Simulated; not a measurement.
# F6PdZn, r2SCAN with spin-orbit coupling: a self-consistent calculation at fixed positions

Program: an electronic-structure code (development build), plane waves with its own PAW datasets. The cell matches entry 1537400 of the Crystallography Open Database, at 0.998 times its volume per atom.

## Input

Lengths are in Å, energies in eV and positions fractional. Keys for the starting density, mixing and convergence are left out.

```yaml
crystal:
  lattice:
    - [2.473263, 4.283812, 0.0]
    - [-2.473263, 4.283812, 0.0]
    - [0.0, -2.855874, 4.560128]
  atoms:
    - { symbol: F, position: [0.244, 0.624, 0.775] }
    - { symbol: F, position: [0.907, 0.244, 0.775] }
    - { symbol: F, position: [0.624, 0.907, 0.775] }
    - { symbol: F, position: [0.756, 0.376, 0.225] }
    - { symbol: F, position: [0.093, 0.756, 0.225] }
    - { symbol: F, position: [0.376, 0.093, 0.225] }
    - { symbol: Pd, position: [0.0, 0.0, 0.0], spin: 1, spin_axis: [0.0, -0.53077, 0.84751] }
    - { symbol: Zn, position: [0.5, 0.5, 0.5] }
kpoints:
  mp_grid: { grid: [5, 5, 4], shift: [0.0, 0.0, 0.5] }
magnetization:
  noncollinear: true
  spin_orbit: true
scf:
  occupations: { method: fermi_dirac }
hamiltonian:
  pseudopotentials: { kind: paw_fr }
  xc: r2scan
basis:
  ecutwfc: 500
```

## Result

- Free energy: -15157.5271 eV per cell, -1894.6909 eV per atom (its zero depends on the PAW datasets)
- Energy extrapolated to zero smearing: -15157.5271 eV per cell
- Valence electrons: 72
- k-points at the start of the run: 50
- Spin: spinor wavefunctions, with every site's spin moment under 0.01 μB

Electrons near each atom are the smooth valence density's integral over a sphere (radii in Å: F 0.96, Pd 1.40, Zn 1.40). The spheres may overlap, only waves up to 11 Å⁻¹ are summed, and the values aren't ionic charges.

| Atom | Electrons |
|---|---|
| F 1 | 6.77 |
| F 2 | 6.77 |
| F 3 | 6.77 |
| F 4 | 6.77 |
| F 5 | 6.77 |
| F 6 | 6.77 |
| Pd 7 | 18.82 |
| Zn 8 | 11.25 |

Long-wave Fourier components of the smooth valence density, as its integral over the cell times exp(-iG·r), in electrons:

| h k l | d, Å | Re | Im |
|---|---|---|---|
| 0 0 1 | 4.560 | 10.4 | 0.00 |
| 0 1 0 | 4.088 | 6.08 | 0.00 |
| 1 0 0 | 4.088 | 6.08 | 0.00 |
| 1 1 -1 | 4.088 | 6.08 | 0.00 |
| 0 1 -1 | 3.631 | 25.0 | 0.00 |
| 1 0 -1 | 3.631 | 25.0 | 0.00 |
| 1 1 0 | 3.631 | 25.0 | 0.00 |
| 0 1 1 | 2.673 | 15.8 | 0.00 |
| 1 0 1 | 2.673 | 15.8 | 0.00 |
| 1 1 -2 | 2.673 | 15.8 | 0.00 |
| 1 -1 0 | 2.473 | 3.07 | 0.00 |
| 1 2 -1 | 2.473 | 3.07 | 0.00 |
| 2 1 -1 | 2.473 | 3.07 | 0.00 |
| 0 1 -2 | 2.306 | 0.93 | 0.00 |

This state isn't known to be the ground state.
